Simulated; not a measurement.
# SmCl2, r2SCAN: a self-consistent calculation at fixed positions

Program: an electronic-structure code (development build), plane waves with its own PAW datasets. The cell is a known structure type with other elements put in, at an estimated volume. It was generated, and needn't be a real material.

## Input

Lengths are in Å, energies in eV and positions fractional. Keys for the starting density, mixing and convergence are left out.

```yaml
crystal:
  lattice:
    - [0.0, 3.47194743, 3.47194743]
    - [3.47194743, 0.0, 3.47194743]
    - [3.47194743, 3.47194743, 0.0]
  atoms:
    - { symbol: Sm, position: [0.0, 0.0, 0.0], spin: 5.0 }
    - { symbol: Cl, position: [0.25, 0.25, 0.25] }
    - { symbol: Cl, position: [0.75, 0.75, 0.75] }
kpoints:
  mp_grid: { grid: [5, 5, 5], shift: [0.0, 0.0, 0.0] }
magnetization:
  spin_polarized: true
scf:
  occupations: { method: fermi_dirac, width: 0.0227 }
hamiltonian:
  pseudopotentials: { kind: paw }
  xc: r2scan
basis:
  ecutwfc: 500
```

## Result

- Free energy: -10433.4460 eV per cell, -3477.8153 eV per atom (its zero depends on the PAW datasets)
- Energy extrapolated to zero smearing: -10433.4460 eV per cell
- Valence electrons: 30
- k-points at the start of the run: 10
- Spin: collinear
- Total spin moment of the cell: about 6.0 μB

Electrons near each atom are the smooth valence density's integral over a sphere (radii in Å: Sm 1.40, Cl 1.28). The spheres may overlap, only waves up to 11 Å⁻¹ are summed, and the values aren't ionic charges. The spin moments are the program's own, from other spheres that don't overlap.

| Atom | Electrons | Spin moment, μB |
|---|---|---|
| Sm 1 | 13.73 | 5.88 |
| Cl 2 | 6.28 | -0.02 |
| Cl 3 | 6.28 | -0.02 |

Long-wave Fourier components of the smooth valence density, as the integral over the cell of the density times exp(-iG·r), in electrons:

| h k l | d, Å | Re | Im |
|---|---|---|---|
| 0 0 1 | 4.009 | 11.0 | 0.00 |
| 0 1 0 | 4.009 | 11.0 | 0.00 |
| 1 0 0 | 4.009 | 11.0 | 0.00 |
| 1 1 1 | 4.009 | 11.0 | 0.00 |
| 0 1 1 | 3.472 | 1.47 | 0.00 |
| 1 0 1 | 3.472 | 1.47 | 0.00 |
| 1 1 0 | 3.472 | 1.47 | 0.00 |
| 1 2 1 | 2.455 | 12.1 | 0.00 |
| 2 1 1 | 2.455 | 12.1 | 0.00 |
| 0 1 -1 | 2.455 | 12.1 | 0.00 |
| 1 0 -1 | 2.455 | 12.1 | 0.00 |
| 1 1 2 | 2.455 | 12.1 | 0.00 |
| 1 -1 0 | 2.455 | 12.1 | 0.00 |
| 0 1 2 | 2.094 | 5.74 | 0.00 |

This state isn't known to be the ground state. An open f shell has many self-consistent states, and a run often ends in a higher one.
